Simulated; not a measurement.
# Sb4Y3, a composed functional: a self-consistent calculation at fixed positions

Program: an electronic-structure code (development build), plane waves with its own PAW datasets. The cell is a crystal's, with a point defect. It was generated, and needn't be a real material.

## Input

Lengths are in Å, energies in eV and positions fractional. Keys for the starting density, mixing and convergence are left out.

```yaml
crystal:
  lattice:
    - [-3.091241, 0.010641, 3.110492]
    - [3.080175, -6.187078, 3.078142]
    - [3.085214, 6.2134, 3.125748]
  atoms:
    - { symbol: Sb, position: [0.001941, 0.002481, 0.013313] }
    - { symbol: Sb, position: [0.032126, 0.493664, 0.505187] }
    - { symbol: Sb, position: [0.498312, 0.022693, 0.517933] }
    - { symbol: Sb, position: [0.494376, 0.517713, 0.990804] }
    - { symbol: "Y", position: [0.006544, 0.762988, 0.248247] }
    - { symbol: "Y", position: [0.471655, 0.241627, 0.245131] }
    - { symbol: "Y", position: [0.488944, 0.753891, 0.751314] }
kpoints:
  mp_grid: { grid: [4, 3, 3], shift: [0.5, 0.0, 0.0] }
magnetization:
  spin_polarized: false
scf:
  occupations: { method: gaussian, width: 0.0279 }
  lower_state_search: "off"
hamiltonian:
  pseudopotentials: { kind: paw }
  xc: { exchange: slater, correlation: vwn5 }
basis:
  ecutwfc: 420
```

## Result

- Free energy: -36587.6842 eV per cell, -5226.8120 eV per atom (its zero depends on the PAW datasets)
- Energy extrapolated to zero smearing: -36587.6829 eV per cell
- Valence electrons: 93
- k-points at the start of the run: 18
- Spin: not polarised

Electrons near each atom are the smooth valence density's integral over a sphere (radii in Å: Sb 1.40, Y 1.40). The spheres may overlap, only waves up to 11 Å⁻¹ are summed, and the values aren't ionic charges.

| Atom | Electrons |
|---|---|
| Sb 1 | 13.28 |
| Sb 2 | 13.19 |
| Sb 3 | 13.10 |
| Sb 4 | 13.13 |
| Y 5 | 8.86 |
| Y 6 | 8.84 |
| Y 7 | 8.84 |

Long-wave Fourier components of the smooth valence density, as its integral over the cell times exp(-iG·r), in electrons:

| h k l | d, Å | Re | Im |
|---|---|---|---|
| 0 0 1 | 7.168 | 0.52 | -7.69 |
| 0 1 0 | 7.127 | 1.44 | 8.10 |
| 0 1 -1 | 6.200 | 9.01 | 5.31 |
| 1 0 0 | 4.385 | -7.37 | -5.12 |
| 0 1 1 | 4.373 | -6.90 | 1.55 |
| 1 0 1 | 3.754 | -0.89 | -7.19 |
| 0 1 -2 | 3.746 | -0.56 | -2.68 |
| 1 1 0 | 3.739 | -0.16 | 8.18 |
| 1 -1 0 | 3.731 | 0.81 | -3.89 |
| 0 2 -1 | 3.728 | -0.60 | -8.04 |
| 1 0 -1 | 3.728 | 0.92 | 10.5 |
| 1 -1 1 | 3.588 | 21.5 | -2.95 |
| 0 0 2 | 3.584 | 21.5 | -3.86 |
| 1 1 -1 | 3.572 | 21.9 | -3.09 |

This state isn't known to be the ground state.
